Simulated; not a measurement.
# Sb2Na2Ti2O, r2SCAN: a self-consistent calculation at fixed positions

Program: an electronic-structure code (development build), plane waves with its own PAW datasets. The cell is strained, with displaced atoms. It was generated, and needn't be a real material.

## Input

Lengths are in Å, energies in eV and positions fractional. Keys for the starting density, mixing and convergence are left out.

```yaml
crystal:
  lattice:
    - [-0.016558, 4.100681, -0.018377]
    - [4.102871, -0.016558, 0.035818]
    - [1.971748, 2.078699, -8.454026]
  atoms:
    - { symbol: Sb, position: [0.11887, 0.159095, 0.758558] }
    - { symbol: Sb, position: [0.850804, 0.935306, 0.224201] }
    - { symbol: Na, position: [0.380648, 0.266896, 0.386704] }
    - { symbol: Na, position: [0.6853, 0.710524, 0.626251] }
    - { symbol: Ti, position: [0.540896, 0.046442, 0.997932] }
    - { symbol: Ti, position: [0.037614, 0.462395, 0.001389] }
    - { symbol: O, position: [0.460071, 0.521693, 0.016484] }
kpoints:
  mp_grid: { grid: [5, 5, 2], shift: [0.5, 0.0, 0.5] }
magnetization:
  spin_polarized: false
scf:
  occupations: { method: fermi_dirac }
  lower_state_search: "off"
hamiltonian:
  pseudopotentials: { kind: paw }
  xc: r2scan
basis:
  ecutwfc: 500
```

## Result

- Free energy: -21557.4732 eV per cell, -3079.6390 eV per atom (its zero depends on the PAW datasets)
- Energy extrapolated to zero smearing: -21557.4267 eV per cell
- Valence electrons: 78
- k-points at the start of the run: 25
- Spin: not polarised

Electrons near each atom are the smooth valence density's integral over a sphere (radii in Å: Sb 1.40, Na 1.40, Ti 1.40, O 0.95). The spheres may overlap, only waves up to 11 Å⁻¹ are summed, and the values aren't ionic charges.

| Atom | Electrons |
|---|---|
| Sb 1 | 13.33 |
| Sb 2 | 13.41 |
| Na 3 | 8.32 |
| Na 4 | 8.28 |
| Ti 5 | 11.18 |
| Ti 6 | 11.54 |
| O 7 | 5.81 |

Long-wave Fourier components of the smooth valence density, as its integral over the cell times exp(-iG·r), in electrons:

| h k l | d, Å | Re | Im |
|---|---|---|---|
| 0 0 1 | 8.462 | 18.6 | 0.11 |
| 0 0 2 | 4.231 | 2.08 | -3.48 |
| 0 1 0 | 4.003 | 8.31 | -9.10 |
| 1 0 1 | 3.993 | 10.7 | 2.42 |
| 1 0 0 | 3.977 | 1.37 | 2.07 |
| 0 1 1 | 3.971 | 2.39 | -7.36 |
| 0 1 -1 | 3.345 | -4.07 | 0.76 |
| 1 0 2 | 3.331 | -3.74 | -5.36 |
| 1 0 -1 | 3.303 | -3.92 | -4.08 |
| 0 1 2 | 3.291 | -2.61 | -0.21 |
| 1 -1 0 | 2.912 | 18.0 | 8.10 |
| 1 1 1 | 2.889 | 21.2 | -1.12 |
| 0 0 3 | 2.821 | 20.9 | -3.11 |
| 1 -1 1 | 2.769 | -16.7 | 9.70 |

This state isn't known to be the ground state.
